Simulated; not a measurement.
# Pu2, r2SCAN: a self-consistent calculation at fixed positions

Program: an electronic-structure code (development build), plane waves with its own PAW datasets. The cell is a known structure type with other elements put in, at an estimated volume. It was generated, and needn't be a real material.

## Input

Lengths are in Å, energies in eV and positions fractional. Keys for the starting density, mixing and convergence are left out.

```yaml
crystal:
  lattice:
    - [1.78638, 3.094096, 0.0]
    - [-1.78638, 3.094096, 0.0]
    - [0.0, 0.0, 5.609965]
  atoms:
    - { symbol: Pu, position: [0.33333, 0.33334, 0.25] }
    - { symbol: Pu, position: [0.66666, 0.66667, 0.75] }
kpoints:
  mp_grid: { grid: [6, 6, 3], shift: [0.0, 0.0, 0.5] }
magnetization:
  spin_polarized: false
scf:
  occupations: { method: gaussian, width: 0.1751 }
  lower_state_search: standard
hamiltonian:
  pseudopotentials: { kind: paw }
  xc: r2scan
basis:
  ecutwfc: 500
```

## Result

- Free energy: -30150.4451 eV per cell, -15075.2226 eV per atom (its zero depends on the PAW datasets)
- Energy extrapolated to zero smearing: -30150.3349 eV per cell
- Valence electrons: 32
- k-points at the start of the run: 56 (the crystal's symmetry wasn't imposed)
- Spin: not polarised

Electrons near each atom are the smooth valence density's integral over a sphere (radii in Å: Pu 1.40). The spheres may overlap, only waves up to 11 Å⁻¹ are summed, and the values aren't ionic charges.

| Atom | Electrons |
|---|---|
| Pu 1 | 13.23 |
| Pu 2 | 13.23 |

Long-wave Fourier components of the smooth valence density, as the integral over the cell of the density times exp(-iG·r), in electrons:

| h k l | d, Å | Re | Im |
|---|---|---|---|
| 0 1 0 | 3.094 | -7.66 | 0.00 |
| 1 0 0 | 3.094 | -7.66 | 0.00 |
| 1 1 0 | 3.094 | -7.66 | 0.00 |
| 0 0 2 | 2.805 | -13.3 | 0.00 |
| 0 1 1 | 2.709 | -11.0 | 0.00 |
| 0 1 -1 | 2.709 | 11.0 | 0.00 |
| 1 0 1 | 2.709 | -11.0 | 0.00 |
| 1 0 -1 | 2.709 | 11.0 | 0.00 |
| 1 1 1 | 2.709 | 11.0 | 0.00 |
| 1 1 -1 | 2.709 | -11.0 | 0.00 |
| 0 1 2 | 2.078 | 3.89 | 0.00 |
| 0 1 -2 | 2.078 | 3.91 | 0.00 |
| 1 0 2 | 2.078 | 3.89 | 0.00 |
| 1 0 -2 | 2.078 | 3.91 | 0.00 |

A later search on this cell and these settings reached a state 1.2 meV per atom lower, so the state above isn't the ground state.
